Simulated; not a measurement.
# S2CrCu, PBE0: a self-consistent calculation at fixed positions

Program: an electronic-structure code (development build), plane waves with its own PAW datasets. The cell is a known structure type with other elements put in, then strained and with its atoms displaced. It was generated, and needn't be a real material.

## Input

Lengths are in Å, energies in eV and positions fractional. Keys for the starting density, mixing and convergence are left out.

```yaml
crystal:
  lattice:
    - [3.535642, 0.081401, -0.031393]
    - [-1.697326, 3.11078, 0.126225]
    - [-1.799653, 1.234739, 6.226038]
  atoms:
    - { symbol: S, position: [0.999122, 0.038193, 0.959058] }
    - { symbol: S, position: [0.127337, 0.91194, 0.361259] }
    - { symbol: Cr, position: [0.650116, 0.227506, 0.232858], spin: 3.0 }
    - { symbol: Cu, position: [0.259065, 0.714084, 0.819491], spin: 1.0 }
kpoints:
  mp_grid: { grid: [4, 4, 2], shift: [0, 0, 0] }
magnetization:
  spin_polarized: true
scf:
  occupations: { method: fermi_dirac, width: 0.0834 }
hamiltonian:
  pseudopotentials: { kind: paw }
  xc: pbe0
basis:
  ecutwfc: 420
```

## Result

The hybrid ran on the mesh above. Its free energy and density were then corrected to a 6×6×3 mesh, by adding the change that a PBE run showed between the two meshes.

- Free energy: -11806.2173 eV per cell, -2951.5543 eV per atom (its zero depends on the PAW datasets)
- Valence electrons: 45
- k-points at the start of the run: 20
- Spin: collinear
- Total spin moment of the cell: about 3.0 μB

Electrons near each atom are the smooth valence density's integral over a sphere (radii in Å: S 1.32, Cr 1.40, Cu 1.40). The spheres may overlap, only waves up to 11 Å⁻¹ are summed, and the values aren't ionic charges. The spin moments are the program's own, from other spheres that don't overlap.

| Atom | Electrons | Spin moment, μB |
|---|---|---|
| S 1 | 5.66 | -0.12 |
| S 2 | 5.84 | -0.15 |
| Cr 3 | 13.80 | 2.63 |
| Cu 4 | 18.77 | -0.06 |

Long-wave Fourier components of the smooth valence density, as the integral over the cell of the density times exp(-iG·r), in electrons:

| h k l | d, Å | Re | Im |
|---|---|---|---|
| 0 0 1 | 6.161 | 10.4 | 1.14 |
| 1 0 0 | 3.107 | -1.77 | -9.10 |
| 0 0 2 | 3.080 | -16.8 | 13.5 |
| 0 1 0 | 3.062 | 3.04 | 5.71 |
| 0 1 1 | 3.043 | -21.2 | -1.93 |
| 1 -1 -1 | 3.006 | 5.50 | 7.77 |
| 1 0 -1 | 2.959 | -18.8 | -8.18 |
| 1 -1 0 | 2.828 | -18.8 | -2.00 |
| 1 0 1 | 2.620 | 18.3 | -0.35 |
| 1 -1 -2 | 2.591 | 19.3 | 9.32 |
| 0 1 -1 | 2.516 | 18.6 | 8.40 |
| 0 1 2 | 2.484 | -10.4 | -1.09 |
| 1 0 -2 | 2.373 | -6.25 | 0.02 |
| 1 -1 1 | 2.281 | -12.7 | -1.84 |

This state isn't known to be the ground state. The atoms' spin moments are those before the correction to the finer mesh. A hybrid can settle in a wrong state on a partly filled d or f shell, so these values are doubtful.
